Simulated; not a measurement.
# TiLuAu2, a composed functional: a self-consistent calculation at fixed positions

Program: an electronic-structure code (development build), plane waves with its own PAW datasets. The cell is a known structure type with other elements put in, then strained and with its atoms displaced. It was generated, and needn't be a real material.

## Input

Lengths are in Å, energies in eV and positions fractional. Keys for the starting density, mixing and convergence are left out.

```yaml
crystal:
  lattice:
    - [-0.001188, 3.178478, 3.193818]
    - [3.210814, -0.019752, 3.212382]
    - [3.18532, 3.171547, 0.005742]
  atoms:
    - { symbol: Ti, position: [0.530355, 0.483466, 0.487302], spin: 1.0 }
    - { symbol: Lu, position: [0.017687, 0.990961, 0.968634], spin: 0.0 }
    - { symbol: Au, position: [0.204083, 0.2862, 0.250936], spin: 0.0 }
    - { symbol: Au, position: [0.742334, 0.764985, 0.801015], spin: 0.0 }
kpoints:
  mp_grid: { grid: [5, 5, 5], shift: [0, 0, 0] }
magnetization:
  spin_polarized: true
scf:
  occupations: { method: fermi_dirac }
hamiltonian:
  pseudopotentials: { kind: paw }
  xc:
    exchange: pbe
    correlation: pbe
    exx: { coeff: 0.187, omega: 0.105 }
basis:
  ecutwfc: 420
```

## Result

- Free energy: -43534.4637 eV per cell, -10883.6159 eV per atom (its zero depends on the PAW datasets)
- Energy extrapolated to zero smearing: -43534.4390 eV per cell
- Valence electrons: 75
- k-points at the start of the run: 63
- Spin: collinear
- Total spin moment of the cell: about 1.8 μB

Electrons near each atom are the smooth valence density's integral over a sphere (radii in Å: Ti 1.40, Lu 1.40, Au 1.40). The spheres may overlap, only waves up to 11 Å⁻¹ are summed, and the values aren't ionic charges. The spin moments are the program's own, from other spheres that don't overlap.

| Atom | Electrons | Spin moment, μB |
|---|---|---|
| Ti 1 | 11.14 | 1.04 |
| Lu 2 | 23.39 | 0.07 |
| Au 3 | 18.29 | 0.07 |
| Au 4 | 18.31 | 0.06 |

Long-wave Fourier components of the smooth valence density, as its integral over the cell times exp(-iG·r), in electrons:

| h k l | d, Å | Re | Im |
|---|---|---|---|
| 0 1 0 | 3.713 | 8.97 | 0.49 |
| 1 0 0 | 3.685 | 14.0 | 0.04 |
| 1 1 1 | 3.683 | 4.87 | 3.67 |
| 0 0 1 | 3.674 | 14.6 | 2.37 |
| 1 1 0 | 3.200 | 0.76 | -1.84 |
| 0 1 1 | 3.199 | 1.49 | 13.9 |
| 1 0 1 | 3.185 | 1.63 | 0.56 |
| 1 2 1 | 2.271 | 35.4 | -1.94 |
| 1 -1 0 | 2.266 | 35.1 | 1.44 |
| 0 1 -1 | 2.262 | 36.0 | -1.79 |
| 1 0 -1 | 2.254 | 34.7 | -0.23 |
| 2 1 1 | 2.253 | 35.4 | -0.45 |
| 1 1 2 | 2.248 | 33.6 | 0.12 |
| 0 2 1 | 1.937 | 6.78 | 2.54 |

This state isn't known to be the ground state.
